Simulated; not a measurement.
# Se4HgBi2, PBE with spin-orbit coupling: a self-consistent calculation at fixed positions

Program: an electronic-structure code (development build), plane waves with its own PAW datasets. The cell is a known structure type with other elements put in, then strained and with its atoms displaced. It was generated, and needn't be a real material.

## Input

Lengths are in Å, energies in eV and positions fractional. Keys for the starting density, mixing and convergence are left out.

```yaml
crystal:
  lattice:
    - [0.165452, 5.816714, 0.065153]
    - [5.818171, 0.165452, -0.116752]
    - [3.111318, 2.924393, -6.127266]
  atoms:
    - { symbol: Se, position: [0.378944, 0.388144, 0.712627] }
    - { symbol: Se, position: [0.626951, 0.094338, 0.234019] }
    - { symbol: Se, position: [0.905302, 0.834027, 0.735687] }
    - { symbol: Se, position: [0.121227, 0.64143, 0.283973] }
    - { symbol: Hg, position: [0.002136, 0.992806, 0.978592] }
    - { symbol: Bi, position: [0.767476, 0.283935, 0.461167] }
    - { symbol: Bi, position: [0.508175, 0.487596, 0.017689] }
kpoints:
  mp_grid: { grid: [4, 4, 3], shift: [0.0, 0.0, 0.0] }
magnetization:
  noncollinear: true
  spin_orbit: true
scf:
  occupations: { method: gaussian, width: 0.0259 }
hamiltonian:
  pseudopotentials: { kind: paw_fr }
  xc: pbe
basis:
  ecutwfc: 420
```

## Result

- Free energy: -60606.5237 eV per cell, -8658.0748 eV per atom (its zero depends on the PAW datasets)
- Energy extrapolated to zero smearing: -60606.5237 eV per cell
- Valence electrons: 114
- k-points at the start of the run: 26
- Spin: spinor wavefunctions, with every site's spin moment under 0.01 μB

Electrons near each atom are the smooth valence density's integral over a sphere (radii in Å: Se 1.40, Hg 1.40, Bi 1.40). The spheres may overlap, only waves up to 11 Å⁻¹ are summed, and the values aren't ionic charges.

| Atom | Electrons |
|---|---|
| Se 1 | 15.03 |
| Se 2 | 15.24 |
| Se 3 | 15.04 |
| Se 4 | 15.13 |
| Hg 5 | 18.69 |
| Bi 6 | 12.97 |
| Bi 7 | 12.98 |

Long-wave Fourier components of the smooth valence density, as its integral over the cell times exp(-iG·r), in electrons:

| h k l | d, Å | Re | Im |
|---|---|---|---|
| 0 0 1 | 6.097 | 11.4 | -2.01 |
| 0 1 1 | 5.328 | 8.98 | 6.82 |
| 1 0 0 | 5.293 | 8.22 | 10.5 |
| 1 0 1 | 5.196 | 6.98 | -1.61 |
| 0 1 0 | 5.162 | 1.86 | -5.44 |
| 1 1 1 | 4.230 | 14.4 | -1.32 |
| 1 -1 0 | 3.994 | 14.0 | -6.98 |
| 1 1 2 | 3.496 | 37.1 | -40.3 |
| 1 1 0 | 3.456 | 30.7 | 45.0 |
| 1 -1 -1 | 3.411 | 23.5 | -48.1 |
| 0 1 2 | 3.395 | -0.72 | -10.0 |
| 1 0 -1 | 3.368 | -1.66 | -8.10 |
| 1 0 2 | 3.293 | 2.25 | 20.7 |
| 1 -1 1 | 3.275 | 32.7 | 46.7 |

This state isn't known to be the ground state.
